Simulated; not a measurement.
# SeSr, HSE06 with spin-orbit coupling: a self-consistent calculation at fixed positions

Program: an electronic-structure code (development build), plane waves with its own PAW datasets. The cell is a known structure type with other elements put in, at an estimated volume. It was generated, and needn't be a real material.

## Input

Lengths are in Å, energies in eV and positions fractional. Keys for the starting density, mixing and convergence are left out.

```yaml
crystal:
  lattice:
    - [0.0, 3.132424, 3.132424]
    - [3.132424, 0.0, 3.132424]
    - [3.132424, 3.132424, 0.0]
  atoms:
    - { symbol: Se, position: [0.0, 0.0, 0.0] }
    - { symbol: Sr, position: [0.5, 0.5, 0.5] }
kpoints:
  mp_grid: { grid: [3, 3, 3], shift: [0, 0, 0] }
magnetization:
  noncollinear: true
  spin_orbit: true
scf:
  occupations: { method: fermi_dirac, width: 0.0404 }
hamiltonian:
  pseudopotentials: { kind: paw_fr }
  xc: hse06
basis:
  ecutwfc: 420
```

## Result

The hybrid ran on the mesh above. Its free energy and density were then corrected to a 5×5×5 mesh, by adding the change that a PBE run showed between the two meshes.

- Free energy: -9020.1204 eV per cell, -4510.0602 eV per atom (its zero depends on the PAW datasets)
- Valence electrons: 26
- k-points at the start of the run: 4
- Spin: spinor wavefunctions, with every site's spin moment under 0.01 μB

Electrons near each atom are the smooth valence density's integral over a sphere (radii in Å: Se 1.40, Sr 1.40). The spheres may overlap, only waves up to 11 Å⁻¹ are summed, and the values aren't ionic charges.

| Atom | Electrons |
|---|---|
| Se 1 | 15.14 |
| Sr 2 | 8.05 |

Long-wave Fourier components of the smooth valence density, as its integral over the cell times exp(-iG·r), in electrons:

| h k l | d, Å | Re | Im |
|---|---|---|---|
| 0 0 1 | 3.617 | 6.65 | 0.00 |
| 0 1 0 | 3.617 | 6.65 | 0.00 |
| 1 0 0 | 3.617 | 6.65 | 0.00 |
| 1 1 1 | 3.617 | 6.65 | 0.00 |
| 0 1 1 | 3.132 | 16.1 | 0.00 |
| 1 0 1 | 3.132 | 16.1 | 0.00 |
| 1 1 0 | 3.132 | 16.1 | 0.00 |
| 1 2 1 | 2.215 | 11.4 | 0.00 |
| 2 1 1 | 2.215 | 11.4 | 0.00 |
| 0 1 -1 | 2.215 | 11.4 | 0.00 |
| 1 0 -1 | 2.215 | 11.4 | 0.00 |
| 1 1 2 | 2.215 | 11.4 | 0.00 |
| 1 -1 0 | 2.215 | 11.4 | 0.00 |
| 0 1 2 | 1.889 | 5.23 | 0.00 |

This state isn't known to be the ground state.
